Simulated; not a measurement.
# BeAl15N16, r2SCAN: a self-consistent calculation at fixed positions

Program: an electronic-structure code (development build), plane waves with its own PAW datasets. The cell is a crystal's, with a point defect. It was generated, and needn't be a real material.

## Input

Lengths are in Å, energies in eV and positions fractional. Keys for the starting density, mixing and convergence are left out.

```yaml
crystal:
  lattice:
    - [-4.35441829, 4.35441829, 4.35441829]
    - [4.35441829, -4.35441829, 4.35441829]
    - [4.35441829, 4.35441829, -4.35441829]
  atoms:
    - { symbol: Be, position: [0.0, 0.0, 0.0] }
    - { symbol: Al, position: [0.0, 0.25, 0.75] }
    - { symbol: Al, position: [0.0, 0.5, 0.5] }
    - { symbol: Al, position: [0.0, 0.75, 0.25] }
    - { symbol: Al, position: [0.25, 0.0, 0.75] }
    - { symbol: Al, position: [0.25, 0.25, 0.5] }
    - { symbol: Al, position: [0.25, 0.5, 0.25] }
    - { symbol: Al, position: [0.25, 0.75, 0.0] }
    - { symbol: Al, position: [0.5, 0.0, 0.5] }
    - { symbol: Al, position: [0.5, 0.25, 0.25] }
    - { symbol: Al, position: [0.5, 0.5, 0.0] }
    - { symbol: Al, position: [0.5, 0.75, 0.75] }
    - { symbol: Al, position: [0.75, 0.0, 0.25] }
    - { symbol: Al, position: [0.75, 0.25, 0.0] }
    - { symbol: Al, position: [0.75, 0.5, 0.75] }
    - { symbol: Al, position: [0.75, 0.75, 0.5] }
    - { symbol: "N", position: [0.25, 0.25, 0.25], spin: 0.25 }
    - { symbol: "N", position: [0.25, 0.5, 0.0] }
    - { symbol: "N", position: [0.25, 0.75, 0.75] }
    - { symbol: "N", position: [0.25, 0.0, 0.5] }
    - { symbol: "N", position: [0.5, 0.25, 0.0] }
    - { symbol: "N", position: [0.5, 0.5, 0.75] }
    - { symbol: "N", position: [0.5, 0.75, 0.5] }
    - { symbol: "N", position: [0.5, 0.0, 0.25] }
    - { symbol: "N", position: [0.75, 0.25, 0.75] }
    - { symbol: "N", position: [0.75, 0.5, 0.5] }
    - { symbol: "N", position: [0.75, 0.75, 0.25] }
    - { symbol: "N", position: [0.75, 0.0, 0.0], spin: 0.25 }
    - { symbol: "N", position: [0.0, 0.25, 0.5] }
    - { symbol: "N", position: [0.0, 0.5, 0.25] }
    - { symbol: "N", position: [0.0, 0.75, 0.0], spin: 0.25 }
    - { symbol: "N", position: [0.0, 0.0, 0.75], spin: 0.25 }
kpoints:
  mp_grid: { grid: [3, 3, 3], shift: [0.0, 0.0, 0.0] }
magnetization:
  spin_polarized: true
scf:
  occupations: { method: gaussian, width: 0.0144 }
hamiltonian:
  pseudopotentials: { kind: paw }
  xc: r2scan
basis:
  ecutwfc: 500
```

## Result

- Free energy: -14404.1756 eV per cell, -450.1305 eV per atom (its zero depends on the PAW datasets)
- Energy extrapolated to zero smearing: -14404.1749 eV per cell
- Valence electrons: 127
- k-points at the start of the run: 4
- Spin: collinear
- Total spin moment of the cell: about 0.1 μB

Electrons near each atom are the smooth valence density's integral over a sphere (radii in Å: Be 1.31, Al 1.40, N 1.02). The spheres may overlap, only waves up to 11 Å⁻¹ are summed, and the values aren't ionic charges. The spin moments are the program's own, from other spheres that don't overlap.

| Atom | Electrons | Spin moment, μB |
|---|---|---|
| Be 1 | 2.44 | 0.00 |
| Al 2 | 3.49 | 0.00 |
| Al 3 | 3.50 | 0.00 |
| Al 4 | 3.49 | 0.00 |
| Al 5 | 3.49 | 0.00 |
| Al 6 | 3.49 | 0.00 |
| Al 7 | 3.49 | 0.00 |
| Al 8 | 3.49 | 0.00 |
| Al 9 | 3.50 | 0.00 |
| Al 10 | 3.49 | 0.00 |
| Al 11 | 3.50 | 0.00 |
| Al 12 | 3.49 | 0.00 |
| Al 13 | 3.49 | 0.00 |
| Al 14 | 3.49 | 0.00 |
| Al 15 | 3.49 | 0.00 |
| Al 16 | 3.49 | 0.00 |
| N 17 | 5.11 | 0.01 |
| N 18 | 5.22 | 0.00 |
| N 19 | 5.22 | 0.00 |
| N 20 | 5.22 | 0.00 |
| N 21 | 5.22 | 0.00 |
| N 22 | 5.22 | 0.00 |
| N 23 | 5.22 | 0.00 |
| N 24 | 5.22 | 0.00 |
| N 25 | 5.22 | 0.00 |
| N 26 | 5.22 | 0.00 |
| N 27 | 5.22 | 0.00 |
| N 28 | 5.11 | 0.01 |
| N 29 | 5.22 | 0.00 |
| N 30 | 5.22 | 0.00 |
| N 31 | 5.11 | 0.01 |
| N 32 | 5.11 | 0.01 |

Long-wave Fourier components of the smooth valence density, as its integral over the cell times exp(-iG·r), in electrons:

| h k l | d, Å | Re | Im |
|---|---|---|---|
| 0 0 1 | 6.158 | -0.51 | 0.00 |
| 0 1 0 | 6.158 | -0.51 | 0.00 |
| 0 1 -1 | 6.158 | -0.51 | 0.00 |
| 1 0 0 | 6.158 | -0.51 | 0.00 |
| 1 0 -1 | 6.158 | -0.51 | 0.00 |
| 1 -1 0 | 6.158 | -0.51 | 0.00 |
| 1 1 -1 | 4.354 | -0.27 | 0.00 |
| 1 -1 1 | 4.354 | -0.27 | 0.00 |
| 1 -1 -1 | 4.354 | -0.27 | 0.00 |
| 1 1 0 | 3.555 | -0.10 | -0.01 |
| 0 1 -2 | 3.555 | -0.10 | -0.01 |
| 0 2 -1 | 3.555 | -0.10 | 0.01 |
| 1 0 1 | 3.555 | -0.10 | -0.01 |
| 1 1 -2 | 3.555 | -0.10 | -0.01 |

This state isn't known to be the ground state.
